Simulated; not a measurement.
# Bi2, PBE: a self-consistent calculation at fixed positions

Program: an electronic-structure code (development build), plane waves with its own PAW datasets. The cell is a known structure type with other elements put in, then strained and with its atoms displaced. It was generated, and needn't be a real material.

## Input

Lengths are in Å, energies in eV and positions fractional. Keys for the starting density, mixing and convergence are left out.

```yaml
crystal:
  lattice:
    - [3.523275, 0.037046, -0.029272]
    - [-1.729555, 3.035112, -0.054861]
    - [-0.047021, -0.128905, 5.495916]
  atoms:
    - { symbol: Bi, position: [0.269826, 0.717094, 0.311864] }
    - { symbol: Bi, position: [0.662888, 0.32516, 0.703462] }
kpoints:
  mp_grid: { grid: [6, 6, 4], shift: [0.5, 0.5, 0.5] }
magnetization:
  spin_polarized: false
scf:
  occupations: { method: fermi_dirac }
  lower_state_search: "off"
hamiltonian:
  pseudopotentials: { kind: paw }
  xc: pbe
basis:
  ecutwfc: 420
```

## Result

- Free energy: -24792.0239 eV per cell, -12396.0120 eV per atom (its zero depends on the PAW datasets)
- Energy extrapolated to zero smearing: -24791.9978 eV per cell
- Valence electrons: 30
- k-points at the start of the run: 72
- Spin: not polarised

Electrons near each atom are the smooth valence density's integral over a sphere (radii in Å: Bi 1.40). The spheres may overlap, only waves up to 11 Å⁻¹ are summed, and the values aren't ionic charges.

| Atom | Electrons |
|---|---|
| Bi 1 | 12.91 |
| Bi 2 | 12.91 |

Long-wave Fourier components of the smooth valence density, as its integral over the cell times exp(-iG·r), in electrons:

| h k l | d, Å | Re | Im |
|---|---|---|---|
| 0 0 1 | 5.491 | -8.05 | 0.39 |
| 1 0 0 | 3.078 | -5.21 | -1.12 |
| 0 1 0 | 3.051 | -5.29 | 0.71 |
| 1 -1 0 | 3.024 | -11.7 | -4.18 |
| 0 0 2 | 2.745 | -10.9 | 1.06 |
| 1 0 -1 | 2.729 | 13.6 | 3.62 |
| 0 1 -1 | 2.720 | -10.9 | 0.92 |
| 1 -1 1 | 2.659 | 11.2 | 3.40 |
| 1 0 1 | 2.643 | -10.4 | -1.72 |
| 1 -1 -1 | 2.639 | -4.09 | -1.69 |
| 0 1 1 | 2.616 | 13.2 | -2.41 |
| 0 1 -2 | 2.089 | 8.05 | -0.29 |
| 1 0 -2 | 2.088 | -3.01 | -0.96 |
| 1 -1 2 | 2.042 | 1.88 | 0.48 |

This state isn't known to be the ground state.
